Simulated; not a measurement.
# F6PdZn, r2SCAN +U: a self-consistent calculation at fixed positions

Program: an electronic-structure code (development build), plane waves with its own PAW datasets. The cell is strained, with displaced atoms. It was generated, and needn't be a real material.

## Input

Lengths are in Å, energies in eV and positions fractional. Keys for the starting density, mixing and convergence are left out.

```yaml
crystal:
  lattice:
    - [2.521528, 4.365617, -0.001894]
    - [-2.519674, 4.364547, 0.000314]
    - [-0.002653, -2.910896, 4.644132]
  atoms:
    - { symbol: F, position: [0.262235, 0.617651, 0.767006] }
    - { symbol: F, position: [0.917525, 0.255001, 0.800201] }
    - { symbol: F, position: [0.620484, 0.961152, 0.733875] }
    - { symbol: F, position: [0.766214, 0.373978, 0.172477] }
    - { symbol: F, position: [0.125962, 0.740489, 0.228004] }
    - { symbol: F, position: [0.36307, 0.102846, 0.204415] }
    - { symbol: Pd, position: [0.00333, 0.984114, 0.022306] }
    - { symbol: Zn, position: [0.448669, 0.543137, 0.524712] }
kpoints:
  mp_grid: { grid: [4, 4, 4], shift: [0.0, 0.0, 0.0] }
magnetization:
  spin_polarized: false
scf:
  occupations: { method: fermi_dirac }
  lower_state_search: "off"
hamiltonian:
  pseudopotentials: { kind: paw }
  xc: r2scan
  hubbard:
    projectors: all-electron-ortho-atomic
    sites: [{ species: Pd, l: d, u: 4.29, j: 0.43 }]
basis:
  ecutwfc: 500
```

## Result

- Free energy: -15162.4995 eV per cell, -1895.3124 eV per atom (its zero depends on the PAW datasets)
- Energy extrapolated to zero smearing: -15162.4995 eV per cell
- Valence electrons: 72
- k-points at the start of the run: 36
- Spin: not polarised

Electrons near each atom are the smooth valence density's integral over a sphere (radii in Å: F 0.96, Pd 1.40, Zn 1.40). The spheres may overlap, only waves up to 11 Å⁻¹ are summed, and the values aren't ionic charges.

| Atom | Electrons |
|---|---|
| F 1 | 6.80 |
| F 2 | 6.68 |
| F 3 | 6.73 |
| F 4 | 6.79 |
| F 5 | 6.87 |
| F 6 | 6.73 |
| Pd 7 | 18.81 |
| Zn 8 | 11.47 |

Eigenvalues of the Hubbard occupation matrices (for one spin):

- Pd 7 4d: 0.47 0.48 0.98 0.98 0.98

Long-wave Fourier components of the smooth valence density, as its integral over the cell times exp(-iG·r), in electrons:

| h k l | d, Å | Re | Im |
|---|---|---|---|
| 0 0 1 | 4.644 | 12.1 | 0.30 |
| 0 1 0 | 4.166 | 5.95 | 1.39 |
| 1 1 -1 | 4.166 | 9.64 | -2.69 |
| 1 0 0 | 4.165 | 6.02 | -5.12 |
| 1 0 -1 | 3.701 | 26.8 | 7.30 |
| 1 1 0 | 3.698 | 25.8 | 1.81 |
| 0 1 -1 | 3.698 | 20.8 | -2.44 |
| 0 1 1 | 2.723 | 15.2 | -6.42 |
| 1 1 -2 | 2.723 | 15.3 | 1.53 |
| 1 0 1 | 2.721 | 15.9 | -0.42 |
| 2 1 -1 | 2.521 | 3.08 | 9.83 |
| 1 -1 0 | 2.521 | -0.02 | 4.11 |
| 1 2 -1 | 2.520 | 5.17 | 4.34 |
| 1 0 -2 | 2.350 | 1.06 | -2.16 |

This state isn't known to be the ground state.
